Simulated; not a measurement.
# RbZn4As3, r2SCAN: a self-consistent calculation at fixed positions

Program: an electronic-structure code (development build), plane waves with its own PAW datasets. The cell is a slab in vacuum. It was generated, and needn't be a real material.

## Input

Lengths are in Å, energies in eV and positions fractional. Keys for the starting density, mixing and convergence are left out.

```yaml
crystal:
  lattice:
    - [10.365788, 0.0, 0.0]
    - [-0.226237, 4.13807, 0.0]
    - [0.0, 0.0, 19.31654572]
  atoms:
    - { symbol: Rb, position: [0.482862, 0.964432, 0.55287428] }
    - { symbol: Zn, position: [0.151557, 0.087199, 0.4522501] }
    - { symbol: Zn, position: [0.160844, 0.565587, 0.55432392] }
    - { symbol: Zn, position: [0.815075, 0.031112, 0.44003727] }
    - { symbol: Zn, position: [0.831543, 0.511269, 0.55996273] }
    - { symbol: As, position: [0.31146, 0.446535, 0.45538354] }
    - { symbol: As, position: [0.721294, 0.527171, 0.44232228] }
    - { symbol: As, position: [0.009091, 0.981626, 0.53418956] }
kpoints:
  mp_grid: { grid: [2, 4, 1], shift: [0.5, 0.5, 0.0] }
magnetization:
  spin_polarized: false
scf:
  occupations: { method: cold, width: 0.0117 }
  lower_state_search: "off"
hamiltonian:
  pseudopotentials: { kind: paw }
  xc: r2scan
efield:
  axis: 3
  dipole_correction: true
basis:
  ecutwfc: 500
```

## Result

- Free energy: -31172.0739 eV per cell, -3896.5092 eV per atom (its zero depends on the PAW datasets)
- Energy extrapolated to zero smearing: -31172.0739 eV per cell
- Valence electrons: 102
- k-points at the start of the run: 4
- Spin: not polarised

Electrons near each atom are the smooth valence density's integral over a sphere (radii in Å: Rb 1.40, Zn 1.40, As 1.40). The spheres may overlap, only waves up to 11 Å⁻¹ are summed, and the values aren't ionic charges.

| Atom | Electrons |
|---|---|
| Rb 1 | 7.47 |
| Zn 2 | 11.55 |
| Zn 3 | 11.15 |
| Zn 4 | 11.37 |
| Zn 5 | 10.99 |
| As 6 | 14.12 |
| As 7 | 14.17 |
| As 8 | 14.23 |

Long-wave Fourier components of the smooth valence density, as its integral over the cell times exp(-iG·r), in electrons:

| h k l | d, Å | Re | Im |
|---|---|---|---|
| 0 0 1 | 19.317 | -95.5 | -2.99 |
| 1 0 0 | 10.350 | 21.3 | 0.55 |
| 0 0 2 | 9.658 | 77.7 | 5.51 |
| 1 0 1 | 9.123 | -17.8 | 3.77 |
| 1 0 -1 | 9.123 | -22.7 | -3.29 |
| 1 0 2 | 7.061 | 13.1 | -8.98 |
| 1 0 -2 | 7.061 | 21.6 | 4.30 |
| 0 0 3 | 6.439 | -52.2 | -7.15 |
| 1 0 3 | 5.467 | -8.23 | 14.1 |
| 1 0 -3 | 5.467 | -17.8 | -3.95 |
| 2 0 0 | 5.175 | -22.6 | 1.71 |
| 2 0 1 | 4.999 | 21.2 | 10.3 |
| 2 0 -1 | 4.999 | 20.2 | -13.1 |
| 0 0 4 | 4.829 | 24.2 | 7.70 |

This state isn't known to be the ground state.
